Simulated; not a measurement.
# Ba2Ir2In8, a composed functional: a self-consistent calculation at fixed positions

Program: an electronic-structure code (development build), plane waves with its own PAW datasets. The cell is a slab in vacuum. It was generated, and needn't be a real material.

## Input

Lengths are in Å, energies in eV and positions fractional. Keys for the starting density, mixing and convergence are left out.

```yaml
crystal:
  lattice:
    - [4.322893, 0.0, 0.0]
    - [-0.011327, 7.768934, 0.0]
    - [0.0, 0.0, 16.85003]
  atoms:
    - { symbol: Ba, position: [0.031931, 0.617741, 0.148866] }
    - { symbol: Ba, position: [0.958175, 0.401017, 0.402133] }
    - { symbol: Ir, position: [0.040039, 0.179978, 0.145914] }
    - { symbol: Ir, position: [0.981934, 0.797407, 0.379947] }
    - { symbol: In, position: [0.550072, 0.291639, 0.049715] }
    - { symbol: In, position: [0.440821, 0.326714, 0.226327] }
    - { symbol: In, position: [0.460125, 0.734443, 0.296757] }
    - { symbol: In, position: [0.510838, 0.688109, 0.484825] }
    - { symbol: In, position: [0.493018, 0.898063, 0.139504] }
    - { symbol: In, position: [0.419331, 0.060555, 0.403885] }
    - { symbol: In, position: [0.885066, 0.9856, 0.006457] }
    - { symbol: In, position: [0.008896, 0.978416, 0.271662] }
kpoints:
  mp_grid: { grid: [4, 3, 1], shift: [0.5, 0.0, 0.0] }
magnetization:
  spin_polarized: false
scf:
  occupations: { method: fermi_dirac }
  lower_state_search: "off"
hamiltonian:
  pseudopotentials: { kind: paw }
  xc:
    exchange: { pbe: { weight: 1.0, kappa: 0.984, mu: 0.1058 } }
    correlation: lda
basis:
  ecutwfc: 420
```

## Result

- Free energy: -79941.3158 eV per cell, -6661.7763 eV per atom (its zero depends on the PAW datasets)
- Energy extrapolated to zero smearing: -79941.1735 eV per cell
- Valence electrons: 158
- k-points at the start of the run: 6
- Spin: not polarised

Electrons near each atom are the smooth valence density's integral over a sphere (radii in Å: Ba 1.40, Ir 1.40, In 1.40). The spheres may overlap, only waves up to 11 Å⁻¹ are summed, and the values aren't ionic charges.

| Atom | Electrons |
|---|---|
| Ba 1 | 7.51 |
| Ba 2 | 7.43 |
| Ir 3 | 16.02 |
| Ir 4 | 16.23 |
| In 5 | 11.48 |
| In 6 | 11.62 |
| In 7 | 11.77 |
| In 8 | 11.44 |
| In 9 | 11.62 |
| In 10 | 11.50 |
| In 11 | 11.42 |
| In 12 | 11.93 |

Long-wave Fourier components of the smooth valence density, as its integral over the cell times exp(-iG·r), in electrons:

| h k l | d, Å | Re | Im |
|---|---|---|---|
| 0 0 1 | 16.850 | 2.17 | -98.0 |
| 0 0 2 | 8.425 | -0.37 | 0.51 |
| 0 1 0 | 7.769 | 28.2 | 7.79 |
| 0 1 1 | 7.055 | 14.2 | -46.8 |
| 0 1 -1 | 7.055 | 6.96 | -12.5 |
| 0 1 2 | 5.711 | -25.2 | 2.56 |
| 0 1 -2 | 5.711 | 25.5 | -2.45 |
| 0 0 3 | 5.617 | -1.06 | -28.1 |
| 0 1 3 | 4.552 | 10.3 | 0.97 |
| 0 1 -3 | 4.552 | 14.5 | 12.8 |
| 1 0 0 | 4.323 | -2.00 | -3.00 |
| 0 0 4 | 4.213 | -7.89 | 9.10 |
| 1 0 1 | 4.187 | -3.68 | 5.15 |
| 1 0 -1 | 4.187 | 15.5 | 9.75 |

This state isn't known to be the ground state.
